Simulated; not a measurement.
# Cr2O2Cl2, a composed functional: a self-consistent calculation at fixed positions

Program: an electronic-structure code (development build), plane waves with its own PAW datasets. The cell is a known structure type with other elements put in, at an estimated volume. It was generated, and needn't be a real material.

## Input

Lengths are in Å, energies in eV and positions fractional. Keys for the starting density, mixing and convergence are left out.

```yaml
crystal:
  lattice:
    - [3.641695, 0.0, 0.0]
    - [0.0, 3.260643, 0.0]
    - [0.0, 0.0, 8.127491]
  atoms:
    - { symbol: Cr, position: [0.25, 0.25, 0.104], spin: 3.0 }
    - { symbol: Cr, position: [0.75, 0.75, 0.896], spin: 3.0 }
    - { symbol: O, position: [0.25, 0.75, 0.963] }
    - { symbol: O, position: [0.75, 0.25, 0.037] }
    - { symbol: Cl, position: [0.25, 0.75, 0.328] }
    - { symbol: Cl, position: [0.75, 0.25, 0.672] }
kpoints:
  mp_grid: { grid: [5, 6, 3], shift: [0, 0, 0] }
magnetization:
  spin_polarized: true
scf:
  occupations: { method: fermi_dirac }
hamiltonian:
  pseudopotentials: { kind: paw }
  xc:
    exchange: hjs_pbesol
    correlation: pbesol
    exx: { coeff: 0.297, omega: 0.259 }
basis:
  ecutwfc: 420
```

## Result

- Free energy: -9983.8298 eV per cell, -1663.9716 eV per atom (its zero depends on the PAW datasets)
- Energy extrapolated to zero smearing: -9983.8298 eV per cell
- Valence electrons: 54
- k-points at the start of the run: 24
- Spin: collinear
- Total spin moment of the cell: about 6.0 μB

Electrons near each atom are the smooth valence density's integral over a sphere (radii in Å: Cr 1.40, O 0.95, Cl 1.28). The spheres may overlap, only waves up to 11 Å⁻¹ are summed, and the values aren't ionic charges. The spin moments are the program's own, from other spheres that don't overlap.

| Atom | Electrons | Spin moment, μB |
|---|---|---|
| Cr 1 | 13.96 | 2.42 |
| Cr 2 | 13.96 | 2.42 |
| O 3 | 5.88 | 0.01 |
| O 4 | 5.88 | 0.01 |
| Cl 5 | 6.22 | -0.02 |
| Cl 6 | 6.22 | -0.02 |

Long-wave Fourier components of the smooth valence density, as its integral over the cell times exp(-iG·r), in electrons:

| h k l | d, Å | Re | Im |
|---|---|---|---|
| 0 0 1 | 8.127 | 25.8 | 0.00 |
| 0 0 2 | 4.064 | 9.41 | 0.00 |
| 1 0 1 | 3.323 | -16.7 | 0.00 |
| 1 0 -1 | 3.323 | 16.7 | 0.00 |
| 0 1 1 | 3.026 | -7.05 | 0.00 |
| 0 1 -1 | 3.026 | 7.05 | 0.00 |
| 1 0 2 | 2.712 | -8.10 | 0.00 |
| 1 0 -2 | 2.712 | 8.10 | 0.00 |
| 0 0 3 | 2.709 | 5.89 | 0.00 |
| 0 1 2 | 2.543 | -23.8 | 0.00 |
| 0 1 -2 | 2.543 | 23.8 | 0.00 |
| 1 1 0 | 2.429 | -3.46 | 0.00 |
| 1 -1 0 | 2.429 | 3.46 | 0.00 |
| 1 1 1 | 2.328 | -7.00 | 0.00 |

This state isn't known to be the ground state.
